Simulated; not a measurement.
# RuAuLi2, PBE: a self-consistent calculation at fixed positions

Program: an electronic-structure code (development build), plane waves with its own PAW datasets. The cell is a known structure type with other elements put in, then strained and with its atoms displaced. It was generated, and needn't be a real material.

## Input

Lengths are in Å, energies in eV and positions fractional. Keys for the starting density, mixing and convergence are left out.

```yaml
crystal:
  lattice:
    - [-0.036817, 2.996932, 2.953622]
    - [2.922239, 0.00458, 2.912225]
    - [2.968319, 3.001615, -0.041501]
  atoms:
    - { symbol: Ru, position: [0.053036, 0.960946, 0.045683] }
    - { symbol: Au, position: [0.799155, 0.695053, 0.741018] }
    - { symbol: Li, position: [0.533272, 0.476636, 0.497221] }
    - { symbol: Li, position: [0.188083, 0.330638, 0.251583] }
kpoints:
  mp_grid: { grid: [5, 5, 5], shift: [0.5, 0.5, 0.0] }
magnetization:
  spin_polarized: false
scf:
  occupations: { method: fermi_dirac }
  lower_state_search: "off"
hamiltonian:
  pseudopotentials: { kind: paw }
  xc: pbe
basis:
  ecutwfc: 420
```

## Result

- Free energy: -19435.9395 eV per cell, -4858.9849 eV per atom (its zero depends on the PAW datasets)
- Energy extrapolated to zero smearing: -19435.8495 eV per cell
- Valence electrons: 41
- k-points at the start of the run: 63
- Spin: not polarised

Electrons near each atom are the smooth valence density's integral over a sphere (radii in Å: Ru 1.40, Au 1.40, Li 1.40). The spheres may overlap, only waves up to 11 Å⁻¹ are summed, and the values aren't ionic charges.

| Atom | Electrons |
|---|---|
| Ru 1 | 15.30 |
| Au 2 | 18.20 |
| Li 3 | 3.25 |
| Li 4 | 3.55 |

Long-wave Fourier components of the smooth valence density, as its integral over the cell times exp(-iG·r), in electrons:

| h k l | d, Å | Re | Im |
|---|---|---|---|
| 0 0 1 | 3.467 | 7.62 | 7.85 |
| 1 0 0 | 3.459 | 13.0 | 7.40 |
| 1 1 1 | 3.402 | 9.39 | -14.7 |
| 0 1 0 | 3.395 | 3.01 | 12.7 |
| 1 0 1 | 2.997 | -3.32 | -3.81 |
| 0 1 1 | 2.963 | -0.82 | -3.71 |
| 1 1 0 | 2.953 | -1.98 | -1.15 |
| 1 0 -1 | 2.121 | 16.5 | -2.79 |
| 1 1 2 | 2.110 | 15.5 | -2.98 |
| 1 -1 0 | 2.104 | 13.6 | -7.41 |
| 2 1 1 | 2.103 | 15.1 | -5.69 |
| 0 1 -1 | 2.103 | 15.5 | 4.84 |
| 1 2 1 | 2.063 | 15.3 | 1.62 |
| 1 0 2 | 1.809 | -0.01 | -8.00 |

This state isn't known to be the ground state.
